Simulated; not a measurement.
# K2Sb2Al2O7, a composed functional: a self-consistent calculation at fixed positions

Program: an electronic-structure code (development build), plane waves with its own PAW datasets. The cell is strained, with displaced atoms. It was generated, and needn't be a real material.

## Input

Lengths are in Å, energies in eV and positions fractional. Keys for the starting density, mixing and convergence are left out.

```yaml
crystal:
  lattice:
    - [5.536805, 0.061507, 0.081947]
    - [-2.715136, 4.808928, -0.075519]
    - [0.117046, -0.056976, 7.798535]
  atoms:
    - { symbol: K, position: [0.289524, 0.67613, 0.587711] }
    - { symbol: K, position: [0.650094, 0.313541, 0.441726] }
    - { symbol: Sb, position: [0.313848, 0.640881, 0.163767] }
    - { symbol: Sb, position: [0.702635, 0.344853, 0.830811] }
    - { symbol: Al, position: [0.038651, 0.9886, 0.217141] }
    - { symbol: Al, position: [0.017075, 0.023748, 0.79158] }
    - { symbol: O, position: [0.157358, 0.812046, 0.326668] }
    - { symbol: O, position: [0.191492, 0.370993, 0.286998] }
    - { symbol: O, position: [0.62508, 0.779573, 0.283986] }
    - { symbol: O, position: [0.8608, 0.141465, 0.690801] }
    - { symbol: O, position: [0.388061, 0.221538, 0.717121] }
    - { symbol: O, position: [0.836125, 0.634235, 0.749424] }
    - { symbol: O, position: [0.040227, 0.012442, 0.008262] }
kpoints:
  mp_grid: { grid: [4, 4, 3], shift: [0.5, 0.5, 0.5] }
magnetization:
  spin_polarized: false
scf:
  occupations: { method: fermi_dirac }
  lower_state_search: "off"
hamiltonian:
  pseudopotentials: { kind: paw }
  xc: { exchange: { b88: 0.52, pbe: 0.48 }, correlation: pbe }
basis:
  ecutwfc: 420
```

## Result

- Free energy: -21125.7160 eV per cell, -1625.0551 eV per atom (its zero depends on the PAW datasets)
- Energy extrapolated to zero smearing: -21125.7160 eV per cell
- Valence electrons: 96
- k-points at the start of the run: 24
- Spin: not polarised

Electrons near each atom are the smooth valence density's integral over a sphere (radii in Å: K 1.40, Sb 1.40, Al 1.40, O 0.95). The spheres may overlap, only waves up to 11 Å⁻¹ are summed, and the values aren't ionic charges.

| Atom | Electrons |
|---|---|
| K 1 | 7.91 |
| K 2 | 7.90 |
| Sb 3 | 14.75 |
| Sb 4 | 15.16 |
| Al 5 | 4.23 |
| Al 6 | 4.82 |
| O 7 | 5.86 |
| O 8 | 6.04 |
| O 9 | 5.82 |
| O 10 | 5.90 |
| O 11 | 5.90 |
| O 12 | 6.19 |
| O 13 | 5.89 |

Long-wave Fourier components of the smooth valence density, as the integral over the cell of the density times exp(-iG·r), in electrons:

| h k l | d, Å | Re | Im |
|---|---|---|---|
| 0 0 1 | 7.795 | -2.42 | 1.60 |
| 1 0 0 | 4.851 | -2.29 | -3.01 |
| 0 1 0 | 4.838 | -11.2 | -0.44 |
| 1 -1 0 | 4.758 | -7.62 | -1.04 |
| 1 0 1 | 4.154 | -17.4 | 2.80 |
| 0 1 -1 | 4.139 | -18.5 | -0.83 |
| 1 -1 1 | 4.123 | 27.6 | -2.00 |
| 1 0 -1 | 4.084 | 27.9 | -1.73 |
| 0 1 1 | 4.084 | 23.2 | 1.19 |
| 1 -1 -1 | 4.003 | -13.7 | 2.85 |
| 0 0 2 | 3.898 | -25.2 | 0.94 |
| 1 0 2 | 3.067 | -14.6 | -1.23 |
| 1 -1 2 | 3.065 | 19.1 | -3.14 |
| 0 1 -2 | 3.058 | -4.02 | -0.48 |

This state isn't known to be the ground state.
